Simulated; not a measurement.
# Ni2Cr2O8, PBE: a self-consistent calculation at fixed positions

Program: an electronic-structure code (development build), plane waves with its own PAW datasets. The cell is strained, with displaced atoms. It was generated, and needn't be a real material.

## Input

Lengths are in Å, energies in eV and positions fractional. Keys for the starting density, mixing and convergence are left out.

```yaml
crystal:
  lattice:
    - [2.841321, 4.155779, -0.023134]
    - [2.741306, -4.089054, 0.029077]
    - [-0.006639, 0.038917, -6.117596]
  atoms:
    - { symbol: Ni, position: [0.994036, 0.003228, 0.982805] }
    - { symbol: Ni, position: [0.993379, 0.966915, 0.497282] }
    - { symbol: Cr, position: [0.358936, 0.614027, 0.750292] }
    - { symbol: Cr, position: [0.676354, 0.34598, 0.252086] }
    - { symbol: O, position: [0.213805, 0.75053, 0.967251] }
    - { symbol: O, position: [0.709743, 0.213678, 0.490083] }
    - { symbol: O, position: [0.754998, 0.23512, 0.025281] }
    - { symbol: O, position: [0.267479, 0.777833, 0.524324] }
    - { symbol: O, position: [0.743355, 0.782627, 0.740642] }
    - { symbol: O, position: [0.243221, 0.176617, 0.260861] }
    - { symbol: O, position: [0.760501, 0.715344, 0.265858] }
    - { symbol: O, position: [0.185556, 0.282918, 0.793275] }
kpoints:
  mp_grid: { grid: [4, 4, 3], shift: [0.5, 0.5, 0.5] }
magnetization:
  spin_polarized: false
scf:
  occupations: { method: fermi_dirac }
  lower_state_search: "off"
hamiltonian:
  pseudopotentials: { kind: paw }
  xc: pbe
basis:
  ecutwfc: 420
```

## Result

- Free energy: -22968.6626 eV per cell, -1914.0552 eV per atom (its zero depends on the PAW datasets)
- Energy extrapolated to zero smearing: -22968.5250 eV per cell
- Valence electrons: 112
- k-points at the start of the run: 24
- Spin: not polarised

Electrons near each atom are the smooth valence density's integral over a sphere (radii in Å: Ni 1.38, Cr 1.40, O 0.95). The spheres may overlap, only waves up to 11 Å⁻¹ are summed, and the values aren't ionic charges.

| Atom | Electrons |
|---|---|
| Ni 1 | 18.19 |
| Ni 2 | 17.92 |
| Cr 3 | 15.94 |
| Cr 4 | 16.04 |
| O 5 | 5.58 |
| O 6 | 5.63 |
| O 7 | 5.75 |
| O 8 | 5.58 |
| O 9 | 5.67 |
| O 10 | 5.53 |
| O 11 | 5.66 |
| O 12 | 5.88 |

Long-wave Fourier components of the smooth valence density, as the integral over the cell of the density times exp(-iG·r), in electrons:

| h k l | d, Å | Re | Im |
|---|---|---|---|
| 0 0 1 | 6.117 | -0.13 | 2.07 |
| 1 0 0 | 4.674 | 20.9 | 2.93 |
| 0 1 0 | 4.571 | 19.7 | 1.64 |
| 1 -1 0 | 4.121 | 22.7 | -0.61 |
| 1 0 1 | 3.723 | 22.8 | -0.88 |
| 1 0 -1 | 3.705 | -15.8 | -2.41 |
| 0 1 -1 | 3.677 | 16.2 | -3.27 |
| 0 1 1 | 3.646 | -19.2 | -6.65 |
| 1 -1 1 | 3.438 | -25.0 | 8.74 |
| 1 -1 -1 | 3.398 | 25.6 | -0.39 |
| 0 0 2 | 3.059 | 7.98 | 6.58 |
| 1 1 0 | 2.791 | 42.6 | 2.81 |
| 1 0 2 | 2.566 | 34.4 | 3.70 |
| 1 0 -2 | 2.553 | 28.4 | -4.62 |

This state isn't known to be the ground state. Spin polarisation was switched off, and a magnetic state may lie much lower.
